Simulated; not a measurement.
# BiAu3, a composed functional: a self-consistent calculation at fixed positions

Program: an electronic-structure code (development build), plane waves with its own PAW datasets. The cell is a known structure type with other elements put in, at an estimated volume. It was generated, and needn't be a real material.

## Input

Lengths are in Å, energies in eV and positions fractional. Keys for the starting density, mixing and convergence are left out.

```yaml
crystal:
  lattice:
    - [4.406506, 0.0, 0.0]
    - [0.0, 4.406506, 0.0]
    - [0.0, 0.0, 4.406506]
  atoms:
    - { symbol: Bi, position: [0.0, 0.0, 0.0] }
    - { symbol: Au, position: [0.0, 0.5, 0.5] }
    - { symbol: Au, position: [0.5, 0.0, 0.5] }
    - { symbol: Au, position: [0.5, 0.5, 0.0] }
kpoints:
  mp_grid: { grid: [4, 4, 4], shift: [0.0, 0.0, 0.0] }
magnetization:
  spin_polarized: false
scf:
  occupations: { method: gaussian, width: 0.2366 }
  lower_state_search: "off"
hamiltonian:
  pseudopotentials: { kind: paw }
  xc: { exchange: rpbe, correlation: pbe }
basis:
  ecutwfc: 420
```

## Result

- Free energy: -51902.3191 eV per cell, -12975.5798 eV per atom (its zero depends on the PAW datasets)
- Energy extrapolated to zero smearing: -51902.2957 eV per cell
- Valence electrons: 72
- k-points at the start of the run: 10
- Spin: not polarised

Electrons near each atom are the smooth valence density's integral over a sphere (radii in Å: Bi 1.40, Au 1.40). The spheres may overlap, only waves up to 11 Å⁻¹ are summed, and the values aren't ionic charges.

| Atom | Electrons |
|---|---|
| Bi 1 | 12.75 |
| Au 2 | 17.73 |
| Au 3 | 17.73 |
| Au 4 | 17.73 |

Long-wave Fourier components of the smooth valence density, as its integral over the cell times exp(-iG·r), in electrons:

| h k l | d, Å | Re | Im |
|---|---|---|---|
| 0 0 1 | 4.407 | -4.28 | 0.00 |
| 0 1 0 | 4.407 | -4.28 | 0.00 |
| 1 0 0 | 4.407 | -4.28 | 0.00 |
| 0 1 1 | 3.116 | -3.93 | 0.00 |
| 0 1 -1 | 3.116 | -3.93 | 0.00 |
| 1 0 1 | 3.116 | -3.93 | 0.00 |
| 1 0 -1 | 3.116 | -3.93 | 0.00 |
| 1 1 0 | 3.116 | -3.93 | 0.00 |
| 1 -1 0 | 3.116 | -3.93 | 0.00 |
| 1 1 1 | 2.544 | 36.2 | 0.00 |
| 1 1 -1 | 2.544 | 36.2 | 0.00 |
| 1 -1 1 | 2.544 | 36.2 | 0.00 |
| 1 -1 -1 | 2.544 | 36.2 | 0.00 |
| 0 0 2 | 2.203 | 29.9 | 0.00 |

This state isn't known to be the ground state.
